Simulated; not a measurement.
# BrNC7H4, a composed functional: a self-consistent calculation at fixed positions

Program: an electronic-structure code (development build), plane waves with its own PAW datasets. The cell comes from a database entry, at a slightly scaled volume.

## Input

Lengths are in Å, energies in eV and positions fractional. Keys for the starting density, mixing and convergence are left out.

```yaml
crystal:
  lattice:
    - [4.818784, 4.327501, 0.0]
    - [4.818784, -4.327501, 0.0]
    - [0.021528, 0.0, -4.181386]
  atoms:
    - { symbol: Br, position: [0.10141, 0.10141, 0.01163] }
    - { symbol: "N", position: [0.771, 0.771, 0.818] }
    - { symbol: C, position: [0.2787, 0.2787, 0.214] }
    - { symbol: C, position: [0.4818, 0.1998, 0.29] }
    - { symbol: C, position: [0.1998, 0.4818, 0.29] }
    - { symbol: H, position: [0.540065, 0.042613, 0.225478] }
    - { symbol: H, position: [0.042613, 0.540065, 0.225478] }
    - { symbol: C, position: [0.61, 0.3276, 0.452] }
    - { symbol: C, position: [0.3276, 0.61, 0.452] }
    - { symbol: H, position: [0.767439, 0.268779, 0.514226] }
    - { symbol: H, position: [0.268779, 0.767439, 0.514226] }
    - { symbol: C, position: [0.5322, 0.5322, 0.533] }
    - { symbol: C, position: [0.6666, 0.6666, 0.691] }
kpoints:
  mp_grid: { grid: [3, 3, 4], shift: [0.0, 0.0, 0.5] }
magnetization:
  spin_polarized: false
scf:
  occupations: { method: fermi_dirac }
  lower_state_search: "off"
hamiltonian:
  pseudopotentials: { kind: paw }
  xc:
    exchange: { pbe: { weight: 1.0, kappa: 0.762, mu: 0.1362 } }
    correlation: pbe
basis:
  ecutwfc: 420
```

## Result

- Free energy: -4901.5223 eV per cell, -377.0402 eV per atom (its zero depends on the PAW datasets)
- Energy extrapolated to zero smearing: -4901.5223 eV per cell
- Valence electrons: 44
- k-points at the start of the run: 12
- Spin: not polarised

Electrons near each atom are the smooth valence density's integral over a sphere (radii in Å: Br 1.40, N 1.02, C 1.06, H 0.66). The spheres may overlap, only waves up to 11 Å⁻¹ are summed, and the values aren't ionic charges.

| Atom | Electrons |
|---|---|
| Br 1 | 6.19 |
| N 2 | 5.30 |
| C 3 | 4.50 |
| C 4 | 4.66 |
| C 5 | 4.66 |
| H 6 | 0.87 |
| H 7 | 0.87 |
| C 8 | 4.62 |
| C 9 | 4.62 |
| H 10 | 0.87 |
| H 11 | 0.87 |
| C 12 | 4.73 |
| C 13 | 4.97 |

Long-wave Fourier components of the smooth valence density, as its integral over the cell times exp(-iG·r), in electrons:

| h k l | d, Å | Re | Im |
|---|---|---|---|
| 0 1 0 | 6.439 | -7.36 | -3.22 |
| 1 0 0 | 6.439 | -7.36 | -3.22 |
| 1 1 0 | 4.819 | -0.88 | 2.43 |
| 1 -1 0 | 4.327 | 12.1 | 0.00 |
| 0 0 1 | 4.181 | -5.66 | -5.09 |
| 0 1 1 | 3.512 | -1.57 | 0.60 |
| 1 0 1 | 3.512 | -1.57 | 0.60 |
| 0 1 -1 | 3.501 | 20.7 | -2.82 |
| 1 0 -1 | 3.501 | 20.7 | -2.82 |
| 0 2 0 | 3.220 | -4.41 | -5.94 |
| 2 0 0 | 3.220 | -4.41 | -5.94 |
| 1 1 1 | 3.166 | -0.57 | -3.14 |
| 1 1 -1 | 3.150 | -15.3 | -3.33 |
| 1 2 0 | 3.012 | -0.35 | -4.62 |

This state isn't known to be the ground state.
